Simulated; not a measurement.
# AgNMn3, HSE06: a self-consistent calculation at fixed positions

Program: an electronic-structure code (development build), plane waves with its own PAW datasets. The cell is strained, with displaced atoms. It was generated, and needn't be a real material.

## Input

Lengths are in Å, energies in eV and positions fractional. Keys for the starting density, mixing and convergence are left out.

```yaml
crystal:
  lattice:
    - [4.13243, 0.070164, 0.039953]
    - [0.070164, 4.19636, -0.022903]
    - [0.039953, -0.022903, 4.098368]
  atoms:
    - { symbol: Ag, position: [0.942278, 0.015786, 0.992623] }
    - { symbol: "N", position: [0.512235, 0.50619, 0.481013] }
    - { symbol: Mn, position: [0.991052, 0.460589, 0.528479], spin: 4.5 }
    - { symbol: Mn, position: [0.492685, 0.961422, 0.466814], spin: 4.5 }
    - { symbol: Mn, position: [0.533504, 0.486614, 0.994022], spin: 4.5 }
kpoints:
  mp_grid: { grid: [3, 3, 3], shift: [0, 0, 0] }
magnetization:
  spin_polarized: true
scf:
  occupations: { method: cold, width: 0.0512 }
  lower_state_search: full
hamiltonian:
  pseudopotentials: { kind: paw }
  xc: hse06
basis:
  ecutwfc: 420
```

## Result

The hybrid ran on the mesh above. Its free energy and density were then corrected to a 4×4×5 mesh, by adding the change that a PBE run showed between the two meshes.

- Free energy: -19672.4438 eV per cell, -3934.4888 eV per atom (its zero depends on the PAW datasets)
- Valence electrons: 69
- k-points at the start of the run: 14
- Spin: collinear
- Total spin moment of the cell: about 4.6 μB

Electrons near each atom are the smooth valence density's integral over a sphere (radii in Å: Ag 1.40, N 1.02, Mn 1.40). The spheres may overlap, only waves up to 11 Å⁻¹ are summed, and the values aren't ionic charges. The spin moments are the program's own, from other spheres that don't overlap.

| Atom | Electrons | Spin moment, μB |
|---|---|---|
| Ag 1 | 18.27 | 0.03 |
| N 2 | 5.04 | -0.06 |
| Mn 3 | 14.34 | 3.70 |
| Mn 4 | 14.39 | 3.59 |
| Mn 5 | 14.47 | -3.59 |

Long-wave Fourier components of the smooth valence density, as its integral over the cell times exp(-iG·r), in electrons:

| h k l | d, Å | Re | Im |
|---|---|---|---|
| 0 1 0 | 4.194 | -0.99 | -2.44 |
| 1 0 0 | 4.130 | -1.70 | 8.39 |
| 0 0 1 | 4.098 | -0.46 | 0.32 |
| 1 1 0 | 2.994 | 6.07 | -4.48 |
| 0 1 -1 | 2.948 | 4.52 | 1.03 |
| 1 0 1 | 2.938 | 4.44 | 10.7 |
| 0 1 1 | 2.914 | 6.60 | -5.38 |
| 1 -1 0 | 2.894 | 4.17 | 6.36 |
| 1 0 -1 | 2.881 | 5.27 | 1.66 |
| 1 1 1 | 2.424 | 32.7 | 7.76 |
| 1 1 -1 | 2.410 | 32.9 | 6.28 |
| 1 -1 1 | 2.389 | 31.8 | -0.53 |
| 1 -1 -1 | 2.340 | 31.4 | -1.84 |
| 0 2 0 | 2.097 | 32.7 | 6.83 |

This state isn't known to be the ground state.
